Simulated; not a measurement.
# Ir2As2, PBEsol +U: a self-consistent calculation at fixed positions

Program: an electronic-structure code (development build), plane waves with its own PAW datasets. The cell is a known structure type with other elements put in, at an estimated volume. It was generated, and needn't be a real material.

## Input

Lengths are in Å, energies in eV and positions fractional. Keys for the starting density, mixing and convergence are left out.

```yaml
crystal:
  lattice:
    - [2.89467525, 2.89467525, 0.0]
    - [-2.89467525, 2.89467525, 0.0]
    - [0.0, 0.0, 5.78935051]
  atoms:
    - { symbol: Ir, position: [0.0, 0.0, 0.0], spin: 4.0 }
    - { symbol: Ir, position: [0.5, 0.5, 0.5], spin: 4.0 }
    - { symbol: As, position: [0.5, 0.0, 0.25] }
    - { symbol: As, position: [0.0, 0.5, 0.75] }
kpoints:
  mp_grid: { grid: [5, 5, 3], shift: [0.5, 0.5, 0.5] }
magnetization:
  spin_polarized: true
scf:
  occupations: { method: fermi_dirac }
hamiltonian:
  pseudopotentials: { kind: paw }
  xc: pbesol
  hubbard:
    projectors: all-electron-ortho-atomic
    sites: [{ species: Ir, l: d, u_eff: 2.32 }]
basis:
  ecutwfc: 420
```

## Result

- Free energy: -33219.1710 eV per cell, -8304.7927 eV per atom (its zero depends on the PAW datasets)
- Energy extrapolated to zero smearing: -33219.1194 eV per cell
- Valence electrons: 64
- k-points at the start of the run: 12
- Spin: collinear, with every site's spin moment under 0.01 μB

Electrons near each atom are the smooth valence density's integral over a sphere (radii in Å: Ir 1.40, As 1.40). The spheres may overlap, only waves up to 11 Å⁻¹ are summed, and the values aren't ionic charges.

| Atom | Electrons |
|---|---|
| Ir 1 | 15.88 |
| Ir 2 | 15.88 |
| As 3 | 14.11 |
| As 4 | 14.11 |

Long-wave Fourier components of the smooth valence density, as its integral over the cell times exp(-iG·r), in electrons:

| h k l | d, Å | Re | Im |
|---|---|---|---|
| 0 1 1 | 3.342 | 21.9 | -21.2 |
| 0 1 -1 | 3.342 | 21.9 | 21.2 |
| 1 0 1 | 3.342 | 21.9 | 21.2 |
| 1 0 -1 | 3.342 | 21.9 | -21.2 |
| 0 0 2 | 2.895 | -0.26 | 0.00 |
| 1 1 0 | 2.895 | -0.26 | 0.00 |
| 1 -1 0 | 2.895 | -0.26 | 0.00 |
| 1 1 2 | 2.047 | 26.5 | 0.00 |
| 1 1 -2 | 2.047 | 26.5 | 0.00 |
| 1 -1 2 | 2.047 | 26.5 | 0.00 |
| 1 -1 -2 | 2.047 | 26.5 | 0.00 |
| 0 2 0 | 2.047 | 26.5 | 0.00 |
| 2 0 0 | 2.047 | 26.5 | 0.00 |
| 0 1 3 | 1.746 | 8.59 | 12.2 |

This state isn't known to be the ground state.
